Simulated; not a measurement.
# MnCl2, PBE: a self-consistent calculation at fixed positions

Program: an electronic-structure code (development build), plane waves with its own PAW datasets. The cell is a known structure type with other elements put in, then strained and with its atoms displaced. It was generated, and needn't be a real material.

## Input

Lengths are in Å, energies in eV and positions fractional. Keys for the starting density, mixing and convergence are left out.

```yaml
crystal:
  lattice:
    - [1.131304, -3.388133, 0.053696]
    - [-0.063239, 1.900694, -3.040127]
    - [5.743667, -0.055415, 0.085943]
  atoms:
    - { symbol: Mn, position: [0.033206, 0.962149, 0.055062] }
    - { symbol: Cl, position: [0.401476, 0.719588, 0.754744] }
    - { symbol: Cl, position: [0.500761, 0.238824, 0.22106] }
kpoints:
  mp_grid: { grid: [6, 6, 4], shift: [0.5, 0.0, 0.5] }
magnetization:
  spin_polarized: false
scf:
  occupations: { method: gaussian, width: 0.0214 }
  lower_state_search: "off"
hamiltonian:
  pseudopotentials: { kind: paw }
  xc: pbe
basis:
  ecutwfc: 420
```

## Result

- Free energy: -6058.0527 eV per cell, -2019.3509 eV per atom (its zero depends on the PAW datasets)
- Energy extrapolated to zero smearing: -6058.0522 eV per cell
- Valence electrons: 29
- k-points at the start of the run: 72
- Spin: not polarised

Electrons near each atom are the smooth valence density's integral over a sphere (radii in Å: Mn 1.40, Cl 1.28). The spheres may overlap, only waves up to 11 Å⁻¹ are summed, and the values aren't ionic charges.

| Atom | Electrons |
|---|---|
| Mn 1 | 14.92 |
| Cl 2 | 6.23 |
| Cl 3 | 6.52 |

Long-wave Fourier components of the smooth valence density, as the integral over the cell of the density times exp(-iG·r), in electrons:

| h k l | d, Å | Re | Im |
|---|---|---|---|
| 0 0 1 | 5.355 | 13.5 | -4.27 |
| 1 -1 0 | 3.046 | 7.64 | -4.86 |
| 0 1 0 | 3.018 | 9.72 | 2.42 |
| 1 0 1 | 2.999 | 10.1 | -5.01 |
| 1 -1 1 | 2.937 | 0.63 | -9.08 |
| 1 0 0 | 2.844 | 4.06 | -4.01 |
| 0 1 1 | 2.839 | 3.75 | -2.42 |
| 0 0 2 | 2.677 | 1.81 | -7.11 |
| 0 1 -1 | 2.460 | 12.4 | 5.29 |
| 1 0 2 | 2.437 | 9.86 | -5.02 |
| 1 -1 -1 | 2.430 | 13.4 | -0.44 |
| 1 -1 2 | 2.272 | 3.58 | -7.74 |
| 1 0 -1 | 2.204 | 6.71 | 0.70 |
| 0 1 2 | 2.192 | 6.84 | -3.86 |

This state isn't known to be the ground state. Spin polarisation was switched off, and a magnetic state may lie much lower.
